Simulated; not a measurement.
# O4Os2, PBE: a self-consistent calculation at fixed positions

Program: an electronic-structure code (development build), plane waves with its own PAW datasets. The cell is strained, with displaced atoms. It was generated, and needn't be a real material.

## Input

Lengths are in Å, energies in eV and positions fractional. Keys for the starting density, mixing and convergence are left out.

```yaml
crystal:
  lattice:
    - [4.335799, 0.01898, -0.014977]
    - [0.01898, 4.48395, -0.027622]
    - [-0.010592, -0.019535, 3.06917]
  atoms:
    - { symbol: O, position: [0.31911, 0.309376, 0.012861] }
    - { symbol: O, position: [0.18376, 0.804845, 0.498988] }
    - { symbol: O, position: [0.670723, 0.680512, 0.980944] }
    - { symbol: O, position: [0.800053, 0.186719, 0.492726] }
    - { symbol: Os, position: [0.011703, 0.997537, 0.013812] }
    - { symbol: Os, position: [0.488397, 0.487095, 0.499322] }
kpoints:
  mp_grid: { grid: [4, 4, 6], shift: [0.5, 0.5, 0.5] }
magnetization:
  spin_polarized: false
scf:
  occupations: { method: fermi_dirac }
  lower_state_search: "off"
hamiltonian:
  pseudopotentials: { kind: paw }
  xc: pbe
basis:
  ecutwfc: 420
```

## Result

- Free energy: -25033.1956 eV per cell, -4172.1993 eV per atom (its zero depends on the PAW datasets)
- Energy extrapolated to zero smearing: -25033.1381 eV per cell
- Valence electrons: 56
- k-points at the start of the run: 48
- Spin: not polarised

Electrons near each atom are the smooth valence density's integral over a sphere (radii in Å: O 0.95, Os 1.40). The spheres may overlap, only waves up to 11 Å⁻¹ are summed, and the values aren't ionic charges.

| Atom | Electrons |
|---|---|
| O 1 | 5.96 |
| O 2 | 5.92 |
| O 3 | 5.85 |
| O 4 | 5.88 |
| Os 5 | 15.78 |
| Os 6 | 16.19 |

Long-wave Fourier components of the smooth valence density, as its integral over the cell times exp(-iG·r), in electrons:

| h k l | d, Å | Re | Im |
|---|---|---|---|
| 0 1 0 | 4.484 | -0.27 | -0.80 |
| 1 0 0 | 4.336 | -0.94 | -1.65 |
| 1 1 0 | 3.130 | 21.7 | 1.17 |
| 1 -1 0 | 3.103 | 20.8 | -1.05 |
| 0 0 1 | 3.069 | -0.06 | -0.90 |
| 0 1 -1 | 2.547 | 9.90 | 1.33 |
| 0 1 1 | 2.518 | 8.04 | -0.23 |
| 1 0 -1 | 2.513 | 9.04 | 0.50 |
| 1 0 1 | 2.497 | 7.78 | -1.01 |
| 0 2 0 | 2.242 | 2.61 | 0.65 |
| 1 1 -1 | 2.207 | -11.5 | -1.31 |
| 1 -1 1 | 2.186 | 11.5 | -0.64 |
| 1 -1 -1 | 2.178 | 11.5 | -0.08 |
| 1 1 1 | 2.177 | -10.3 | -2.85 |

This state isn't known to be the ground state.
